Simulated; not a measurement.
# In2Ag2Se4, PBE: a self-consistent calculation at fixed positions

Program: an electronic-structure code (development build), plane waves with its own PAW datasets. The cell is strained, with displaced atoms. It was generated, and needn't be a real material.

## Input

Lengths are in Å, energies in eV and positions fractional. Keys for the starting density, mixing and convergence are left out.

```yaml
crystal:
  lattice:
    - [0.248318, 6.282598, 0.118202]
    - [6.062581, 0.248318, 0.120534]
    - [3.039962, 3.152206, -5.858912]
  atoms:
    - { symbol: In, position: [0.51758, 0.492314, 0.003804] }
    - { symbol: In, position: [0.240287, 0.753025, 0.507485] }
    - { symbol: Ag, position: [0.986234, 0.008064, 0.999932] }
    - { symbol: Ag, position: [0.743987, 0.262058, 0.503467] }
    - { symbol: Se, position: [0.351952, 0.370956, 0.76441] }
    - { symbol: Se, position: [0.624746, 0.118313, 0.270657] }
    - { symbol: Se, position: [0.888875, 0.90179, 0.728989] }
    - { symbol: Se, position: [0.131999, 0.640187, 0.233416] }
kpoints:
  mp_grid: { grid: [3, 4, 3], shift: [0.0, 0.0, 0.0] }
magnetization:
  spin_polarized: false
scf:
  occupations: { method: fermi_dirac }
  lower_state_search: "off"
hamiltonian:
  pseudopotentials: { kind: paw }
  xc: pbe
basis:
  ecutwfc: 420
```

## Result

- Free energy: -48255.9519 eV per cell, -6031.9940 eV per atom (its zero depends on the PAW datasets)
- Energy extrapolated to zero smearing: -48255.9436 eV per cell
- Valence electrons: 128
- k-points at the start of the run: 19
- Spin: not polarised

Electrons near each atom are the smooth valence density's integral over a sphere (radii in Å: In 1.40, Ag 1.40, Se 1.40). The spheres may overlap, only waves up to 11 Å⁻¹ are summed, and the values aren't ionic charges.

| Atom | Electrons |
|---|---|
| In 1 | 11.38 |
| In 2 | 11.47 |
| Ag 3 | 18.11 |
| Ag 4 | 18.08 |
| Se 5 | 15.03 |
| Se 6 | 15.07 |
| Se 7 | 15.10 |
| Se 8 | 15.02 |

Long-wave Fourier components of the smooth valence density, as the integral over the cell of the density times exp(-iG·r), in electrons:

| h k l | d, Å | Re | Im |
|---|---|---|---|
| 0 0 1 | 5.972 | -0.95 | 0.63 |
| 1 0 0 | 5.630 | 7.95 | 5.88 |
| 0 1 0 | 5.476 | 8.10 | -8.01 |
| 1 0 1 | 5.468 | 8.03 | -4.97 |
| 0 1 1 | 5.315 | 5.64 | 5.56 |
| 1 1 1 | 4.533 | 0.06 | -0.33 |
| 1 -1 0 | 4.187 | -0.24 | 0.56 |
| 1 1 0 | 3.707 | 48.5 | 48.2 |
| 1 1 2 | 3.521 | 43.1 | -49.5 |
| 1 -1 1 | 3.432 | 41.2 | 48.5 |
| 1 -1 -1 | 3.425 | 46.0 | -43.1 |
| 1 0 -1 | 3.415 | 3.98 | -9.70 |
| 0 1 -1 | 3.383 | -0.25 | 4.18 |
| 1 0 2 | 3.308 | 3.60 | 3.04 |

This state isn't known to be the ground state.
